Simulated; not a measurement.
# Ti4YLi, a composed functional: a self-consistent calculation at fixed positions

Program: an electronic-structure code (development build), plane waves with its own PAW datasets. The cell is a known structure type with other elements put in, at an estimated volume. It was generated, and needn't be a real material.

## Input

Lengths are in Å, energies in eV and positions fractional. Keys for the starting density, mixing and convergence are left out.

```yaml
crystal:
  lattice:
    - [4.18489, 0.0, 0.0]
    - [-2.092445, 3.624222, 0.0]
    - [0.0, 0.0, 6.661622]
  atoms:
    - { symbol: Ti, position: [0.6667, 0.3333, 0.22249], spin: 1.0 }
    - { symbol: Ti, position: [0.6666, 0.3333, 0.77751], spin: 1.0 }
    - { symbol: Ti, position: [0.3333, 0.6667, 0.30839], spin: 1.0 }
    - { symbol: Ti, position: [0.3334, 0.6667, 0.69161], spin: 1.0 }
    - { symbol: "Y", position: [0.0, 0.0, 0.0], spin: 0.0 }
    - { symbol: Li, position: [0.0, 0.0, 0.5], spin: 0.0 }
kpoints:
  mp_grid: { grid: [5, 5, 3], shift: [0, 0, 0] }
magnetization:
  spin_polarized: true
scf:
  occupations: { method: fermi_dirac }
hamiltonian:
  pseudopotentials: { kind: paw }
  xc:
    exchange: hjs_pbesol
    correlation: pbesol
    exx: { coeff: 0.247, omega: 0.225 }
basis:
  ecutwfc: 420
```

## Result

- Free energy: -13932.8928 eV per cell, -2322.1488 eV per atom (its zero depends on the PAW datasets)
- Energy extrapolated to zero smearing: -13932.8083 eV per cell
- Valence electrons: 62
- k-points at the start of the run: 24
- Spin: collinear
- Total spin moment of the cell: about 5.4 μB

Electrons near each atom are the smooth valence density's integral over a sphere (radii in Å: Ti 1.40, Y 1.40, Li 1.40). The spheres may overlap, only waves up to 11 Å⁻¹ are summed, and the values aren't ionic charges. The spin moments are the program's own, from other spheres that don't overlap.

| Atom | Electrons | Spin moment, μB |
|---|---|---|
| Ti 1 | 11.21 | 1.02 |
| Ti 2 | 11.21 | 1.02 |
| Ti 3 | 11.16 | 0.93 |
| Ti 4 | 11.16 | 0.93 |
| Y 5 | 9.25 | 0.01 |
| Li 6 | 3.14 | 0.03 |

Long-wave Fourier components of the smooth valence density, as its integral over the cell times exp(-iG·r), in electrons:

| h k l | d, Å | Re | Im |
|---|---|---|---|
| 0 0 1 | 6.662 | 2.61 | 0.00 |
| 0 1 0 | 3.624 | -8.13 | -0.03 |
| 1 0 0 | 3.624 | -8.14 | 0.03 |
| 1 -1 0 | 3.624 | -8.14 | -0.03 |
| 0 0 2 | 3.331 | -18.5 | 0.00 |
| 0 1 1 | 3.184 | 5.03 | -7.01 |
| 0 1 -1 | 3.184 | 5.03 | -7.01 |
| 1 0 1 | 3.184 | 5.03 | 7.00 |
| 1 0 -1 | 3.184 | 5.03 | 7.02 |
| 1 -1 1 | 3.184 | 5.03 | -7.00 |
| 1 -1 -1 | 3.184 | 5.03 | -7.02 |
| 0 1 2 | 2.452 | 15.8 | 2.10 |
| 0 1 -2 | 2.452 | 15.8 | 2.10 |
| 1 0 2 | 2.452 | 15.8 | -2.10 |

This state isn't known to be the ground state.
